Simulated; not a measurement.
# Sm2IDyO4, a composed functional: a self-consistent calculation at fixed positions

Program: an electronic-structure code (development build), plane waves with its own PAW datasets. The cell is a known structure type with other elements put in, at an estimated volume. It was generated, and needn't be a real material.

## Input

Lengths are in Å, energies in eV and positions fractional. Keys for the starting density, mixing and convergence are left out.

```yaml
crystal:
  lattice:
    - [3.839614, 0.0, 0.0]
    - [0.0, 3.839614, 0.0]
    - [0.0, 0.0, 9.399726]
  atoms:
    - { symbol: Sm, position: [0.5, 0.5, 0.7409] }
    - { symbol: Sm, position: [0.5, 0.5, 0.2591] }
    - { symbol: I, position: [0.0, 0.0, 0.5] }
    - { symbol: Dy, position: [0.0, 0.0, 0.0] }
    - { symbol: O, position: [0.5, 0.0, 0.857] }
    - { symbol: O, position: [0.0, 0.5, 0.857] }
    - { symbol: O, position: [0.5, 0.0, 0.143] }
    - { symbol: O, position: [0.0, 0.5, 0.143] }
kpoints:
  mp_grid: { grid: [5, 5, 2], shift: [0.0, 0.0, 0.5] }
magnetization:
  spin_polarized: false
scf:
  occupations: { method: gaussian, width: 0.1386 }
  lower_state_search: "off"
hamiltonian:
  pseudopotentials: { kind: paw }
  xc: { exchange: { pbe: 0.56, slater: 0.44 }, correlation: pbesol }
basis:
  ecutwfc: 420
```

## Result

- Free energy: -36435.7440 eV per cell, -4554.4680 eV per atom (its zero depends on the PAW datasets)
- Energy extrapolated to zero smearing: -36435.3136 eV per cell
- Valence electrons: 93
- k-points at the start of the run: 6
- Spin: not polarised

Electrons near each atom are the smooth valence density's integral over a sphere (radii in Å: Sm 1.40, I 1.40, Dy 1.40, O 0.95). The spheres may overlap, only waves up to 11 Å⁻¹ are summed, and the values aren't ionic charges.

| Atom | Electrons |
|---|---|
| Sm 1 | 13.96 |
| Sm 2 | 13.96 |
| I 3 | 15.13 |
| Dy 4 | 18.03 |
| O 5 | 5.67 |
| O 6 | 5.67 |
| O 7 | 5.67 |
| O 8 | 5.67 |

Long-wave Fourier components of the smooth valence density, as its integral over the cell times exp(-iG·r), in electrons:

| h k l | d, Å | Re | Im |
|---|---|---|---|
| 0 0 1 | 9.400 | 15.9 | 0.00 |
| 0 0 2 | 4.700 | 0.75 | 0.00 |
| 0 1 0 | 3.840 | 5.64 | 0.00 |
| 1 0 0 | 3.840 | 5.64 | 0.00 |
| 0 1 1 | 3.554 | 3.70 | 0.00 |
| 0 1 -1 | 3.554 | 3.70 | 0.00 |
| 1 0 1 | 3.554 | 3.70 | 0.00 |
| 1 0 -1 | 3.554 | 3.70 | 0.00 |
| 0 0 3 | 3.133 | -11.2 | 0.00 |
| 0 1 2 | 2.974 | 39.7 | 0.00 |
| 0 1 -2 | 2.974 | 39.7 | 0.00 |
| 1 0 2 | 2.974 | 39.7 | 0.00 |
| 1 0 -2 | 2.974 | 39.7 | 0.00 |
| 1 1 0 | 2.715 | 19.7 | 0.00 |

This state isn't known to be the ground state.
